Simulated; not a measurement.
# F3La, r2SCANh: a self-consistent calculation at fixed positions

Program: an electronic-structure code (development build), plane waves with its own PAW datasets. The cell matches entry 1532322 of the Crystallography Open Database, at 1.006 times its volume per atom.

## Input

Lengths are in Å, energies in eV and positions fractional. Keys for the starting density, mixing and convergence are left out.

```yaml
crystal:
  lattice:
    - [0.0, 3.776632, 0.0]
    - [3.776632, 0.0, 0.0]
    - [1.888316, 1.888316, -3.294658]
  atoms:
    - { symbol: F, position: [0.25, 0.75, 0.5] }
    - { symbol: F, position: [0.75, 0.25, 0.5] }
    - { symbol: La, position: [0.0, 0.0, 0.0] }
    - { symbol: F, position: [0.5, 0.5, 0.0] }
kpoints:
  mp_grid: { grid: [3, 3, 3], shift: [0, 0, 0] }
magnetization:
  spin_polarized: false
scf:
  occupations: { method: cold, width: 0.011 }
hamiltonian:
  pseudopotentials: { kind: paw }
  xc: r2scanh
basis:
  ecutwfc: 500
```

## Result

The hybrid ran on the mesh above. Its free energy and density were then corrected to a 6×6×6 mesh, by adding the change that an r2SCAN run showed between the two meshes.

- Free energy: -8702.1958 eV per cell, -2175.5490 eV per atom (its zero depends on the PAW datasets)
- Valence electrons: 32
- k-points at the start of the run: 6
- Spin: not polarised

Electrons near each atom are the smooth valence density's integral over a sphere (radii in Å: F 0.96, La 1.40). The spheres may overlap, only waves up to 11 Å⁻¹ are summed, and the values aren't ionic charges.

| Atom | Electrons |
|---|---|
| F 1 | 6.81 |
| F 2 | 6.81 |
| La 3 | 8.03 |
| F 4 | 6.78 |

Long-wave Fourier components of the smooth valence density, as its integral over the cell times exp(-iG·r), in electrons:

| h k l | d, Å | Re | Im |
|---|---|---|---|
| 0 0 1 | 3.295 | -1.20 | 0.00 |
| 0 1 0 | 3.277 | -1.25 | 0.00 |
| 0 1 1 | 3.277 | -1.25 | 0.00 |
| 1 0 0 | 3.277 | -1.25 | 0.00 |
| 1 0 1 | 3.277 | -1.25 | 0.00 |
| 1 1 1 | 2.671 | -1.92 | 0.00 |
| 1 -1 0 | 2.671 | -1.92 | 0.00 |
| 1 1 0 | 2.075 | 14.3 | 0.00 |
| 1 1 2 | 2.075 | 14.3 | 0.00 |
| 1 -1 1 | 2.075 | 14.3 | 0.00 |
| 1 -1 -1 | 2.075 | 14.3 | 0.00 |
| 0 1 2 | 1.899 | -2.61 | 0.00 |
| 0 1 -1 | 1.899 | -2.61 | 0.00 |
| 1 0 2 | 1.899 | -2.61 | 0.00 |

This state isn't known to be the ground state.
